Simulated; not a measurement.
# Cs2Cd2Br6, r2SCAN: a self-consistent calculation at fixed positions

Program: an electronic-structure code (development build), plane waves with its own PAW datasets. The cell matches entry 4312887 of the Crystallography Open Database, at 0.985 times its volume per atom.

## Input

Lengths are in Å, energies in eV and positions fractional. Keys for the starting density, mixing and convergence are left out.

```yaml
crystal:
  lattice:
    - [3.844605, 6.659051, 0.0]
    - [-3.844605, 6.659051, 0.0]
    - [0.0, 0.0, 6.708073]
  atoms:
    - { symbol: Cs, position: [0.3333, 0.3334, 0.6336] }
    - { symbol: Cs, position: [0.6666, 0.6667, 0.1336] }
    - { symbol: Cd, position: [0.0, 0.0, 0.3784] }
    - { symbol: Cd, position: [0.0, 0.0, 0.8784] }
    - { symbol: Br, position: [0.33195, 0.83402, 0.6321] }
    - { symbol: Br, position: [0.16598, 0.16597, 0.1321] }
    - { symbol: Br, position: [0.83403, 0.33195, 0.6321] }
    - { symbol: Br, position: [0.66805, 0.16598, 0.1321] }
    - { symbol: Br, position: [0.83402, 0.83403, 0.6321] }
    - { symbol: Br, position: [0.16597, 0.66805, 0.1321] }
kpoints:
  mp_grid: { grid: [3, 3, 3], shift: [0.0, 0.0, 0.5] }
magnetization:
  spin_polarized: false
scf:
  occupations: { method: fermi_dirac }
  lower_state_search: "off"
hamiltonian:
  pseudopotentials: { kind: paw }
  xc: r2scan
basis:
  ecutwfc: 500
```

## Result

- Free energy: -44680.3479 eV per cell, -4468.0348 eV per atom (its zero depends on the PAW datasets)
- Energy extrapolated to zero smearing: -44680.3479 eV per cell
- Valence electrons: 100
- k-points at the start of the run: 10
- Spin: not polarised

Electrons near each atom are the smooth valence density's integral over a sphere (radii in Å: Cs 1.40, Cd 1.40, Br 1.40). The spheres may overlap, only waves up to 11 Å⁻¹ are summed, and the values aren't ionic charges.

| Atom | Electrons |
|---|---|
| Cs 1 | 6.67 |
| Cs 2 | 6.67 |
| Cd 3 | 18.58 |
| Cd 4 | 18.58 |
| Br 5 | 6.11 |
| Br 6 | 6.11 |
| Br 7 | 6.11 |
| Br 8 | 6.11 |
| Br 9 | 6.11 |
| Br 10 | 6.11 |

Long-wave Fourier components of the smooth valence density, as the integral over the cell of the density times exp(-iG·r), in electrons:

| h k l | d, Å | Re | Im |
|---|---|---|---|
| 0 1 0 | 6.659 | 35.4 | 0.00 |
| 1 0 0 | 6.659 | 35.4 | 0.00 |
| 1 1 0 | 6.659 | 35.4 | 0.00 |
| 0 1 1 | 4.726 | 0.78 | 0.59 |
| 0 1 -1 | 4.726 | -0.78 | 0.59 |
| 1 0 1 | 4.726 | 0.78 | 0.59 |
| 1 0 -1 | 4.726 | -0.78 | 0.59 |
| 1 1 1 | 4.726 | -0.78 | -0.59 |
| 1 1 -1 | 4.726 | 0.78 | -0.59 |
| 1 -1 0 | 3.845 | 31.2 | 0.01 |
| 1 2 0 | 3.845 | 31.2 | 0.00 |
| 2 1 0 | 3.845 | 31.2 | 0.00 |
| 0 0 2 | 3.354 | -1.44 | 0.46 |
| 0 2 0 | 3.329 | 14.7 | 0.00 |

This state isn't known to be the ground state.
